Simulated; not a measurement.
# BaMnGeH, a composed functional: a self-consistent calculation at fixed positions

Program: an electronic-structure code (development build), plane waves with its own PAW datasets. The cell is a known structure type with other elements put in, at an estimated volume. It was generated, and needn't be a real material.

## Input

Lengths are in Å, energies in eV and positions fractional. Keys for the starting density, mixing and convergence are left out.

```yaml
crystal:
  lattice:
    - [2.147547, 3.719659, 0.0]
    - [-2.147547, 3.719659, 0.0]
    - [0.0, 0.0, 5.156339]
  atoms:
    - { symbol: Ba, position: [0.0, 0.0, 0.0], spin: 0.0 }
    - { symbol: Mn, position: [0.66667, 0.66666, 0.5395], spin: 4.5 }
    - { symbol: Ge, position: [0.33333, 0.33334, 0.4551], spin: 0.0 }
    - { symbol: H, position: [0.66667, 0.66666, 0.8703], spin: 0.0 }
kpoints:
  mp_grid: { grid: [3, 3, 2], shift: [0, 0, 0] }
magnetization:
  spin_polarized: true
scf:
  occupations: { method: fermi_dirac }
hamiltonian:
  pseudopotentials: { kind: paw }
  xc:
    exchange: pbe
    correlation: pbe
    exx: { coeff: 0.29, omega: 0.127 }
basis:
  ecutwfc: 420
```

## Result

The hybrid ran on the mesh above. Its free energy and density were then corrected to a 5×5×4 mesh, by adding the change that a PBE run showed between the two meshes.

- Free energy: -14166.5287 eV per cell, -3541.6322 eV per atom (its zero depends on the PAW datasets)
- Valence electrons: 40
- k-points at the start of the run: 6
- Spin: collinear
- Total spin moment of the cell: about 4.0 μB

Electrons near each atom are the smooth valence density's integral over a sphere (radii in Å: Ba 1.40, Mn 1.40, Ge 1.40, H 0.66). The spheres may overlap, only waves up to 11 Å⁻¹ are summed, and the values aren't ionic charges. The spin moments are the program's own, from other spheres that don't overlap.

| Atom | Electrons | Spin moment, μB |
|---|---|---|
| Ba 1 | 7.40 | 0.01 |
| Mn 2 | 14.26 | 3.31 |
| Ge 3 | 13.08 | -0.26 |
| H 4 | 0.70 | -0.03 |

Long-wave Fourier components of the smooth valence density, as its integral over the cell times exp(-iG·r), in electrons:

| h k l | d, Å | Re | Im |
|---|---|---|---|
| 0 0 1 | 5.156 | -17.1 | 0.45 |
| 0 1 0 | 3.720 | -6.84 | 1.28 |
| 1 1 0 | 3.720 | -6.84 | -1.28 |
| 1 0 0 | 3.720 | -6.84 | 1.28 |
| 0 1 1 | 3.017 | 7.83 | -0.32 |
| 0 1 -1 | 3.017 | 17.9 | 0.09 |
| 1 1 1 | 3.017 | 17.9 | -0.09 |
| 1 1 -1 | 3.017 | 7.83 | 0.32 |
| 1 0 1 | 3.017 | 7.83 | -0.32 |
| 1 0 -1 | 3.017 | 17.9 | 0.09 |
| 0 0 2 | 2.578 | 18.0 | 1.01 |
| 1 2 0 | 2.147 | 17.5 | 0.00 |
| 1 -1 0 | 2.147 | 17.5 | 0.00 |
| 2 1 0 | 2.147 | 17.5 | 0.00 |

This state isn't known to be the ground state.
